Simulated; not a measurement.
# Ta2S5Ag2, r2SCAN: a self-consistent calculation at fixed positions

Program: an electronic-structure code (development build), plane waves with its own PAW datasets. The cell is a crystal's, with a point defect. It was generated, and needn't be a real material.

## Input

Lengths are in Å, energies in eV and positions fractional. Keys for the starting density, mixing and convergence are left out.

```yaml
crystal:
  lattice:
    - [3.443577, 0.0087, -0.047291]
    - [1.703669, -6.981535, 0.106355]
    - [0.108558, 0.143281, -7.673207]
  atoms:
    - { symbol: Ta, position: [0.257619, 0.459112, 0.746357] }
    - { symbol: Ta, position: [0.771509, 0.505776, 0.249417] }
    - { symbol: S, position: [0.884602, 0.220452, 0.756923] }
    - { symbol: S, position: [0.104936, 0.773116, 0.249156] }
    - { symbol: Ag, position: [0.988119, 0.000832, 0.507856] }
    - { symbol: Ag, position: [0.027668, 0.007406, 0.995636] }
    - { symbol: S, position: [0.642288, 0.661266, 0.58211] }
    - { symbol: S, position: [0.323962, 0.336864, 0.078527] }
    - { symbol: S, position: [0.647655, 0.644438, 0.929993] }
kpoints:
  mp_grid: { grid: [5, 3, 3], shift: [0.0, 0.5, 0.0] }
magnetization:
  spin_polarized: false
scf:
  occupations: { method: fermi_dirac }
  lower_state_search: "off"
hamiltonian:
  pseudopotentials: { kind: paw }
  xc: r2scan
basis:
  ecutwfc: 500
```

## Result

- Free energy: -39630.0301 eV per cell, -4403.3367 eV per atom (its zero depends on the PAW datasets)
- Energy extrapolated to zero smearing: -39629.9871 eV per cell
- Valence electrons: 94
- k-points at the start of the run: 23
- Spin: not polarised

Electrons near each atom are the smooth valence density's integral over a sphere (radii in Å: Ta 1.40, S 1.32, Ag 1.40). The spheres may overlap, only waves up to 11 Å⁻¹ are summed, and the values aren't ionic charges.

| Atom | Electrons |
|---|---|
| Ta 1 | 11.18 |
| Ta 2 | 11.10 |
| S 3 | 5.67 |
| S 4 | 5.44 |
| Ag 5 | 18.00 |
| Ag 6 | 17.98 |
| S 7 | 5.38 |
| S 8 | 5.52 |
| S 9 | 5.41 |

Long-wave Fourier components of the smooth valence density, as its integral over the cell times exp(-iG·r), in electrons:

| h k l | d, Å | Re | Im |
|---|---|---|---|
| 0 0 1 | 7.667 | 4.91 | 3.68 |
| 0 1 0 | 6.982 | 6.01 | 0.83 |
| 0 1 -1 | 5.261 | -9.04 | -4.90 |
| 0 1 1 | 5.069 | 4.30 | -3.79 |
| 0 0 2 | 3.833 | 11.6 | -4.21 |
| 0 2 0 | 3.491 | 32.1 | -1.80 |
| 0 1 -2 | 3.414 | 39.6 | 1.13 |
| 1 0 0 | 3.346 | 27.1 | 0.82 |
| 1 1 0 | 3.339 | 25.1 | -5.00 |
| 0 1 2 | 3.309 | 35.5 | 3.33 |
| 0 2 -1 | 3.223 | -2.64 | 1.03 |
| 0 2 1 | 3.134 | 0.60 | 0.69 |
| 1 0 1 | 3.108 | 5.53 | -6.25 |
| 1 1 1 | 3.082 | -7.19 | -1.15 |

This state isn't known to be the ground state.
